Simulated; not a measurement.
# Cu2Cr4Se8, a composed functional: a self-consistent calculation at fixed positions

Program: an electronic-structure code (development build), plane waves with its own PAW datasets. The cell matches entry 2001431 of the Crystallography Open Database, at 1.040 times its volume per atom.

## Input

Lengths are in Å, energies in eV and positions fractional. Keys for the starting density, mixing and convergence are left out.

```yaml
crystal:
  lattice:
    - [0.0, 5.237149, 5.237149]
    - [5.237149, 0.0, 5.237149]
    - [5.237149, 5.237149, 0.0]
  atoms:
    - { symbol: Cu, position: [0.125, 0.125, 0.125] }
    - { symbol: Cu, position: [0.875, 0.875, 0.875] }
    - { symbol: Cr, position: [0.5, 0.5, 0.5] }
    - { symbol: Cr, position: [0.0, 0.5, 0.5] }
    - { symbol: Cr, position: [0.5, 0.5, 0.0] }
    - { symbol: Cr, position: [0.5, 0.0, 0.5] }
    - { symbol: Se, position: [0.25739, 0.25739, 0.25739] }
    - { symbol: Se, position: [0.27217, 0.74261, 0.74261] }
    - { symbol: Se, position: [0.25739, 0.25739, 0.72783] }
    - { symbol: Se, position: [0.74261, 0.27217, 0.74261] }
    - { symbol: Se, position: [0.72783, 0.25739, 0.25739] }
    - { symbol: Se, position: [0.74261, 0.74261, 0.74261] }
    - { symbol: Se, position: [0.25739, 0.72783, 0.25739] }
    - { symbol: Se, position: [0.74261, 0.74261, 0.27217] }
kpoints:
  mp_grid: { grid: [3, 3, 3], shift: [0.0, 0.0, 0.0] }
magnetization:
  spin_polarized: false
scf:
  occupations: { method: fermi_dirac }
  lower_state_search: "off"
hamiltonian:
  pseudopotentials: { kind: paw }
  xc: { exchange: r2scan, correlation: pbe }
basis:
  ecutwfc: 500
```

## Result

- Free energy: -70613.8252 eV per cell, -5043.8447 eV per atom (its zero depends on the PAW datasets)
- Energy extrapolated to zero smearing: -70613.4721 eV per cell
- Valence electrons: 222
- k-points at the start of the run: 4
- Spin: not polarised

Electrons near each atom are the smooth valence density's integral over a sphere (radii in Å: Cu 1.40, Cr 1.40, Se 1.40). The spheres may overlap, only waves up to 11 Å⁻¹ are summed, and the values aren't ionic charges.

| Atom | Electrons |
|---|---|
| Cu 1 | 18.57 |
| Cu 2 | 18.57 |
| Cr 3 | 13.22 |
| Cr 4 | 13.22 |
| Cr 5 | 13.22 |
| Cr 6 | 13.22 |
| Se 7 | 15.16 |
| Se 8 | 15.16 |
| Se 9 | 15.16 |
| Se 10 | 15.16 |
| Se 11 | 15.16 |
| Se 12 | 15.16 |
| Se 13 | 15.16 |
| Se 14 | 15.16 |

Long-wave Fourier components of the smooth valence density, as its integral over the cell times exp(-iG·r), in electrons:

| h k l | d, Å | Re | Im |
|---|---|---|---|
| 0 0 1 | 6.047 | -7.90 | 0.00 |
| 0 1 0 | 6.047 | -7.90 | 0.00 |
| 1 0 0 | 6.047 | -7.90 | 0.00 |
| 1 1 1 | 6.047 | 7.90 | 0.00 |
| 0 1 -1 | 3.703 | 32.3 | 0.00 |
| 1 0 -1 | 3.703 | 32.3 | 0.00 |
| 1 1 2 | 3.703 | -32.3 | 0.00 |
| 1 2 1 | 3.703 | -32.3 | 0.00 |
| 1 -1 0 | 3.703 | 32.3 | 0.00 |
| 2 1 1 | 3.703 | -32.3 | 0.00 |
| 1 1 -1 | 3.158 | 38.1 | 0.00 |
| 1 2 0 | 3.158 | -38.1 | 0.00 |
| 2 1 0 | 3.158 | -38.1 | 0.00 |
| 2 2 1 | 3.158 | -38.1 | 0.00 |

This state isn't known to be the ground state.
